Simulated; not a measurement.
# Ag2Fe2S4, PBEsol: a self-consistent calculation at fixed positions

Program: an electronic-structure code (development build), plane waves with its own PAW datasets. The cell matches entry 9004979 of the Crystallography Open Database, at 1.040 times its volume per atom.

## Input

Lengths are in Å, energies in eV and positions fractional. Keys for the starting density, mixing and convergence are left out.

```yaml
crystal:
  lattice:
    - [-2.75448036, 2.75448036, 5.49563691]
    - [2.75448036, -2.75448036, 5.49563691]
    - [2.75448036, 2.75448036, -5.49563691]
  atoms:
    - { symbol: Ag, position: [0.0, 0.0, 0.0] }
    - { symbol: Ag, position: [0.75, 0.25, 0.5] }
    - { symbol: Fe, position: [0.5, 0.5, 0.0] }
    - { symbol: Fe, position: [0.25, 0.75, 0.5] }
    - { symbol: S, position: [0.375, 0.4107, 0.5357] }
    - { symbol: S, position: [0.5893, 0.125, 0.9643] }
    - { symbol: S, position: [0.875, 0.8393, 0.4643] }
    - { symbol: S, position: [0.1607, 0.625, 0.0357] }
kpoints:
  mp_grid: { grid: [4, 4, 5], shift: [0.5, 0.5, 0.0] }
magnetization:
  spin_polarized: false
scf:
  occupations: { method: fermi_dirac }
  lower_state_search: "off"
hamiltonian:
  pseudopotentials: { kind: paw }
  xc: pbesol
basis:
  ecutwfc: 420
```

## Result

- Free energy: -27482.0910 eV per cell, -3435.2614 eV per atom (its zero depends on the PAW datasets)
- Energy extrapolated to zero smearing: -27481.9392 eV per cell
- Valence electrons: 94
- k-points at the start of the run: 26
- Spin: not polarised

Electrons near each atom are the smooth valence density's integral over a sphere (radii in Å: Ag 1.40, Fe 1.40, S 1.32). The spheres may overlap, only waves up to 11 Å⁻¹ are summed, and the values aren't ionic charges.

| Atom | Electrons |
|---|---|
| Ag 1 | 18.08 |
| Ag 2 | 18.08 |
| Fe 3 | 15.75 |
| Fe 4 | 15.75 |
| S 5 | 5.36 |
| S 6 | 5.36 |
| S 7 | 5.36 |
| S 8 | 5.36 |

Long-wave Fourier components of the smooth valence density, as its integral over the cell times exp(-iG·r), in electrons:

| h k l | d, Å | Re | Im |
|---|---|---|---|
| 0 1 0 | 4.925 | 0.81 | -0.81 |
| 0 1 -1 | 4.925 | 0.81 | 0.81 |
| 1 0 0 | 4.925 | 0.81 | 0.81 |
| 1 0 -1 | 4.925 | 0.81 | -0.81 |
| 0 2 -1 | 3.178 | 49.6 | -11.0 |
| 1 1 0 | 3.178 | 49.6 | 11.0 |
| 2 0 -1 | 3.178 | 49.6 | -11.0 |
| 1 1 -2 | 3.178 | 49.6 | 11.0 |
| 1 2 -2 | 3.051 | 2.13 | -2.13 |
| 1 2 -1 | 3.051 | 2.13 | 2.13 |
| 2 1 -1 | 3.051 | 2.13 | -2.13 |
| 2 1 -2 | 3.051 | 2.13 | 2.13 |
| 1 -1 -1 | 2.755 | 37.0 | 0.00 |
| 1 -1 1 | 2.755 | 37.0 | 0.00 |

This state isn't known to be the ground state.
